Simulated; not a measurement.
# Ag2Sn2Dy2, r2SCAN +U: a self-consistent calculation at fixed positions

Program: an electronic-structure code (development build), plane waves with its own PAW datasets. The cell is strained, with displaced atoms. It was generated, and needn't be a real material.

## Input

Lengths are in Å, energies in eV and positions fractional. Keys for the starting density, mixing and convergence are left out.

```yaml
crystal:
  lattice:
    - [4.736272, -0.051129, 0.023913]
    - [-2.412415, 4.117671, -0.146576]
    - [0.037502, -0.243772, 7.449951]
  atoms:
    - { symbol: Ag, position: [0.662897, 0.304987, 0.327368], spin: 0.0 }
    - { symbol: Ag, position: [0.37262, 0.693299, 0.796601], spin: 0.0 }
    - { symbol: Sn, position: [0.663661, 0.256065, 0.730741], spin: 0.0 }
    - { symbol: Sn, position: [0.314194, 0.588931, 0.205417], spin: 0.0 }
    - { symbol: Dy, position: [0.976806, 0.967796, 0.959646], spin: 5.0 }
    - { symbol: Dy, position: [0.03654, 0.082469, 0.52766], spin: -5.0 }
kpoints:
  mp_grid: { grid: [5, 5, 3], shift: [0.5, 0.5, 0.5] }
magnetization:
  spin_polarized: true
scf:
  occupations: { method: fermi_dirac }
hamiltonian:
  pseudopotentials: { kind: paw }
  xc: r2scan
  hubbard:
    projectors: all-electron-ortho-atomic
    sites: [{ species: Dy, l: f, u: 4.83, j: 0.85 }]
basis:
  ecutwfc: 500
```

## Result

- Free energy: -48523.5206 eV per cell, -8087.2534 eV per atom (its zero depends on the PAW datasets)
- Energy extrapolated to zero smearing: -48523.4293 eV per cell
- Valence electrons: 106
- k-points at the start of the run: 38
- Spin: collinear
- Total spin moment of the cell: about 0.0 μB

Electrons near each atom are the smooth valence density's integral over a sphere (radii in Å: Ag 1.40, Sn 1.40, Dy 1.40). The spheres may overlap, only waves up to 11 Å⁻¹ are summed, and the values aren't ionic charges. The spin moments are the program's own, from other spheres that don't overlap.

| Atom | Electrons | Spin moment, μB |
|---|---|---|
| Ag 1 | 18.13 | 0.00 |
| Ag 2 | 18.38 | -0.01 |
| Sn 3 | 12.64 | 0.00 |
| Sn 4 | 12.32 | 0.00 |
| Dy 5 | 17.92 | 4.44 |
| Dy 6 | 17.95 | -4.39 |

Long-wave Fourier components of the smooth valence density, as the integral over the cell of the density times exp(-iG·r), in electrons:

| h k l | d, Å | Re | Im |
|---|---|---|---|
| 0 0 1 | 7.438 | -1.50 | 9.37 |
| 1 -1 0 | 4.135 | 3.50 | 9.91 |
| 0 1 0 | 4.085 | 8.54 | -9.42 |
| 1 0 0 | 4.060 | 2.01 | 0.21 |
| 0 0 2 | 3.719 | -11.5 | 14.6 |
| 0 1 -1 | 3.683 | 9.84 | 9.95 |
| 1 -1 1 | 3.679 | -5.16 | 8.93 |
| 1 0 -1 | 3.601 | -3.98 | -8.54 |
| 1 -1 -1 | 3.553 | 11.7 | 5.76 |
| 1 0 1 | 3.527 | 4.23 | -5.06 |
| 0 1 1 | 3.486 | -9.77 | 34.1 |
| 0 1 -2 | 2.844 | 31.9 | -2.54 |
| 1 -1 2 | 2.823 | 43.6 | -8.46 |
| 1 0 -2 | 2.777 | 45.6 | 5.28 |

This state isn't known to be the ground state. An open f shell has many self-consistent states, and a run often ends in a higher one.
